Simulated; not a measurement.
# Cu6P2, a composed functional: a self-consistent calculation at fixed positions

Program: an electronic-structure code (development build), plane waves with its own PAW datasets. The cell is a slab in vacuum. It was generated, and needn't be a real material.

## Input

Lengths are in Å, energies in eV and positions fractional. Keys for the starting density, mixing and convergence are left out.

```yaml
crystal:
  lattice:
    - [4.163088, 0.0, 0.0]
    - [0.15851, 7.362018, 0.0]
    - [0.0, 0.0, 19.58616088]
  atoms:
    - { symbol: Cu, position: [0.918914, 0.193367, 0.43851953] }
    - { symbol: Cu, position: [0.90408, 0.804876, 0.43397989] }
    - { symbol: P, position: [0.416001, 0.28398, 0.49955937] }
    - { symbol: P, position: [0.935127, 0.684584, 0.56138191] }
    - { symbol: Cu, position: [0.421213, 0.572931, 0.49763452] }
    - { symbol: Cu, position: [0.900443, 0.415367, 0.56602011] }
    - { symbol: Cu, position: [0.43435, 0.963148, 0.49681008] }
    - { symbol: Cu, position: [0.913476, 0.037109, 0.55869987] }
kpoints:
  mp_grid: { grid: [4, 3, 1], shift: [0.0, 0.5, 0.0] }
magnetization:
  spin_polarized: false
scf:
  occupations: { method: fermi_dirac }
  lower_state_search: "off"
hamiltonian:
  pseudopotentials: { kind: paw }
  xc: { exchange: r2scan, correlation: pbesol }
efield:
  axis: 3
  dipole_correction: true
basis:
  ecutwfc: 500
```

## Result

- Free energy: -41332.0848 eV per cell, -5166.5106 eV per atom (its zero depends on the PAW datasets)
- Energy extrapolated to zero smearing: -41332.0278 eV per cell
- Valence electrons: 124
- k-points at the start of the run: 7
- Spin: not polarised

Electrons near each atom are the smooth valence density's integral over a sphere (radii in Å: Cu 1.40, P 1.39). The spheres may overlap, only waves up to 11 Å⁻¹ are summed, and the values aren't ionic charges.

| Atom | Electrons |
|---|---|
| Cu 1 | 18.22 |
| Cu 2 | 18.11 |
| P 3 | 4.68 |
| P 4 | 4.72 |
| Cu 5 | 18.56 |
| Cu 6 | 18.66 |
| Cu 7 | 18.41 |
| Cu 8 | 18.26 |

Long-wave Fourier components of the smooth valence density, as its integral over the cell times exp(-iG·r), in electrons:

| h k l | d, Å | Re | Im |
|---|---|---|---|
| 0 0 1 | 19.586 | -117 | 0.88 |
| 0 0 2 | 9.793 | 96.5 | -1.41 |
| 0 1 0 | 7.362 | 13.2 | -1.30 |
| 0 1 1 | 6.891 | -8.12 | -4.77 |
| 0 1 -1 | 6.891 | -16.7 | 6.24 |
| 0 0 3 | 6.529 | -67.9 | 1.39 |
| 0 1 2 | 5.885 | 2.45 | 10.6 |
| 0 1 -2 | 5.885 | 18.1 | -8.75 |
| 0 0 4 | 4.896 | 36.7 | -0.86 |
| 0 1 3 | 4.885 | 2.85 | -15.1 |
| 0 1 -3 | 4.885 | -16.8 | 8.07 |
| 1 0 0 | 4.162 | 25.6 | 20.6 |
| 0 1 4 | 4.077 | -6.99 | 17.7 |
| 0 1 -4 | 4.077 | 13.0 | -4.22 |

This state isn't known to be the ground state.
